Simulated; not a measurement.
# Hg2In2, PBE: a self-consistent calculation at fixed positions

Program: an electronic-structure code (development build), plane waves with its own PAW datasets. The cell is strained, with displaced atoms. It was generated, and needn't be a real material.

## Input

Lengths are in Å, energies in eV and positions fractional. Keys for the starting density, mixing and convergence are left out.

```yaml
crystal:
  lattice:
    - [5.481115, 3.12654, 0.000839]
    - [-1.831688, 3.134594, -0.017076]
    - [0.013236, -2.106106, 4.601066]
  atoms:
    - { symbol: Hg, position: [0.979007, 0.955511, 0.017612] }
    - { symbol: Hg, position: [0.521627, 0.573981, 0.034139] }
    - { symbol: In, position: [0.194963, 0.634622, 0.413392] }
    - { symbol: In, position: [0.694662, 0.147972, 0.530345] }
kpoints:
  mp_grid: { grid: [3, 5, 4], shift: [0.5, 0.5, 0.5] }
magnetization:
  spin_polarized: false
scf:
  occupations: { method: fermi_dirac }
  lower_state_search: "off"
hamiltonian:
  pseudopotentials: { kind: paw }
  xc: pbe
basis:
  ecutwfc: 420
```

## Result

- Free energy: -38821.9743 eV per cell, -9705.4936 eV per atom (its zero depends on the PAW datasets)
- Energy extrapolated to zero smearing: -38821.9392 eV per cell
- Valence electrons: 66
- k-points at the start of the run: 30
- Spin: not polarised

Electrons near each atom are the smooth valence density's integral over a sphere (radii in Å: Hg 1.40, In 1.40). The spheres may overlap, only waves up to 11 Å⁻¹ are summed, and the values aren't ionic charges.

| Atom | Electrons |
|---|---|
| Hg 1 | 18.63 |
| Hg 2 | 18.62 |
| In 3 | 11.41 |
| In 4 | 11.43 |

Long-wave Fourier components of the smooth valence density, as its integral over the cell times exp(-iG·r), in electrons:

| h k l | d, Å | Re | Im |
|---|---|---|---|
| 1 0 0 | 6.151 | -0.01 | 4.69 |
| 0 0 1 | 4.593 | 13.4 | -8.47 |
| 1 0 -1 | 4.150 | 6.30 | 3.64 |
| 0 1 -1 | 3.387 | -5.27 | 6.04 |
| 0 1 0 | 3.365 | 0.39 | 9.44 |
| 1 0 1 | 3.340 | -4.27 | 1.99 |
| 2 0 0 | 3.075 | 12.8 | -9.95 |
| 1 -1 0 | 3.075 | 10.2 | 7.33 |
| 1 1 -1 | 3.060 | 13.2 | -9.39 |
| 1 -1 1 | 2.882 | 37.2 | -3.90 |
| 2 0 -1 | 2.868 | 34.9 | 10.4 |
| 1 1 0 | 2.843 | 28.1 | 10.2 |
| 2 -1 0 | 2.383 | 0.71 | -2.04 |
| 2 1 -1 | 2.362 | 0.70 | 14.4 |

This state isn't known to be the ground state.
